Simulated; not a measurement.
# Cs4F4, r2SCAN: a self-consistent calculation at fixed positions

Program: an electronic-structure code (development build), plane waves with its own PAW datasets. The cell is strained, with displaced atoms. It was generated, and needn't be a real material.

## Input

Lengths are in Å, energies in eV and positions fractional. Keys for the starting density, mixing and convergence are left out.

```yaml
crystal:
  lattice:
    - [-2.963165, 5.948383, 2.986251]
    - [2.966009, -2.95686, 5.940685]
    - [2.967675, 2.972862, 0.007168]
  atoms:
    - { symbol: Cs, position: [0.987977, 0.003916, 0.014675] }
    - { symbol: Cs, position: [0.974572, 0.49974, 0.495241] }
    - { symbol: Cs, position: [0.505907, 0.739566, 0.727046] }
    - { symbol: Cs, position: [0.492769, 0.236651, 0.244353] }
    - { symbol: F, position: [0.251516, 0.349722, 0.875982] }
    - { symbol: F, position: [0.248796, 0.863917, 0.402883] }
    - { symbol: F, position: [0.751023, 0.12591, 0.6271] }
    - { symbol: F, position: [0.722761, 0.619238, 0.115832] }
kpoints:
  mp_grid: { grid: [3, 3, 5], shift: [0.0, 0.0, 0.0] }
magnetization:
  spin_polarized: false
scf:
  occupations: { method: fermi_dirac }
  lower_state_search: "off"
hamiltonian:
  pseudopotentials: { kind: paw }
  xc: r2scan
basis:
  ecutwfc: 500
```

## Result

- Free energy: -25993.8167 eV per cell, -3249.2271 eV per atom (its zero depends on the PAW datasets)
- Energy extrapolated to zero smearing: -25993.8167 eV per cell
- Valence electrons: 64
- k-points at the start of the run: 23
- Spin: not polarised

Electrons near each atom are the smooth valence density's integral over a sphere (radii in Å: Cs 1.40, F 0.96). The spheres may overlap, only waves up to 11 Å⁻¹ are summed, and the values aren't ionic charges.

| Atom | Electrons |
|---|---|
| Cs 1 | 6.71 |
| Cs 2 | 6.70 |
| Cs 3 | 6.71 |
| Cs 4 | 6.71 |
| F 5 | 6.70 |
| F 6 | 6.70 |
| F 7 | 6.71 |
| F 8 | 6.72 |

Long-wave Fourier components of the smooth valence density, as the integral over the cell of the density times exp(-iG·r), in electrons:

| h k l | d, Å | Re | Im |
|---|---|---|---|
| 0 1 0 | 7.162 | 0.43 | -0.77 |
| 1 0 0 | 6.867 | -1.29 | 1.46 |
| 1 -1 0 | 5.444 | 1.50 | -0.26 |
| 1 1 0 | 4.581 | 0.36 | -1.91 |
| 1 0 1 | 4.021 | -0.27 | 0.65 |
| 0 0 1 | 4.013 | -0.90 | 0.52 |
| 0 1 1 | 3.582 | -0.10 | -1.61 |
| 0 2 0 | 3.581 | -2.31 | -1.72 |
| 1 -1 1 | 3.580 | 3.50 | 0.50 |
| 1 1 1 | 3.437 | -8.56 | 0.16 |
| 2 0 0 | 3.434 | -8.62 | -0.08 |
| 0 1 -1 | 3.425 | -8.49 | -2.31 |
| 1 -2 0 | 3.424 | -8.49 | 2.04 |
| 2 -1 0 | 3.326 | -2.44 | 0.18 |

This state isn't known to be the ground state.
